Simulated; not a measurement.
# Nb3Mn3Ge3, PBE: a self-consistent calculation at fixed positions

Program: an electronic-structure code (development build), plane waves with its own PAW datasets. The cell is strained, with displaced atoms. It was generated, and needn't be a real material.

## Input

Lengths are in Å, energies in eV and positions fractional. Keys for the starting density, mixing and convergence are left out.

```yaml
crystal:
  lattice:
    - [6.288297, 0.165561, 0.015281]
    - [-3.000769, 5.648702, 0.032007]
    - [0.008484, 0.025418, 3.6024]
  atoms:
    - { symbol: Nb, position: [0.542745, 0.962513, 0.510639] }
    - { symbol: Nb, position: [0.403472, 0.438766, 0.481486] }
    - { symbol: Nb, position: [0.98354, 0.563688, 0.439181] }
    - { symbol: Mn, position: [0.265026, 0.967131, 0.004993] }
    - { symbol: Mn, position: [0.715148, 0.711726, 0.994465] }
    - { symbol: Mn, position: [0.991992, 0.218847, 0.999675] }
    - { symbol: Ge, position: [0.314815, 0.679202, 0.062552] }
    - { symbol: Ge, position: [0.655945, 0.314645, 0.015625] }
    - { symbol: Ge, position: [0.998192, 0.967175, 0.483548] }
kpoints:
  mp_grid: { grid: [3, 3, 5], shift: [0.0, 0.5, 0.0] }
magnetization:
  spin_polarized: false
scf:
  occupations: { method: gaussian, width: 0.0304 }
  lower_state_search: "off"
hamiltonian:
  pseudopotentials: { kind: paw }
  xc: pbe
basis:
  ecutwfc: 420
```

## Result

- Free energy: -38237.4863 eV per cell, -4248.6096 eV per atom (its zero depends on the PAW datasets)
- Energy extrapolated to zero smearing: -38237.4828 eV per cell
- Valence electrons: 126
- k-points at the start of the run: 23
- Spin: not polarised

Electrons near each atom are the smooth valence density's integral over a sphere (radii in Å: Nb 1.40, Mn 1.40, Ge 1.40). The spheres may overlap, only waves up to 11 Å⁻¹ are summed, and the values aren't ionic charges.

| Atom | Electrons |
|---|---|
| Nb 1 | 11.57 |
| Nb 2 | 11.46 |
| Nb 3 | 11.59 |
| Mn 4 | 15.44 |
| Mn 5 | 14.93 |
| Mn 6 | 14.71 |
| Ge 7 | 14.43 |
| Ge 8 | 13.60 |
| Ge 9 | 13.52 |

Long-wave Fourier components of the smooth valence density, as its integral over the cell times exp(-iG·r), in electrons:

| h k l | d, Å | Re | Im |
|---|---|---|---|
| 0 1 0 | 5.725 | 5.13 | 7.66 |
| 1 0 0 | 5.631 | 1.38 | -2.70 |
| 1 -1 0 | 5.392 | 0.44 | -0.97 |
| 0 0 1 | 3.602 | 20.8 | -9.73 |
| 1 1 0 | 3.339 | 13.7 | -13.6 |
| 1 -2 0 | 3.190 | 2.36 | -7.47 |
| 2 -1 0 | 3.141 | 12.6 | 12.6 |
| 0 1 1 | 3.068 | 1.32 | 1.97 |
| 1 0 1 | 3.049 | -9.32 | -0.01 |
| 0 1 -1 | 3.030 | -4.87 | -6.49 |
| 1 0 -1 | 3.020 | -1.97 | 2.77 |
| 1 -1 -1 | 2.999 | -7.15 | -4.66 |
| 1 -1 1 | 2.991 | -6.69 | 2.42 |
| 0 2 0 | 2.863 | 1.98 | 1.59 |

This state isn't known to be the ground state.
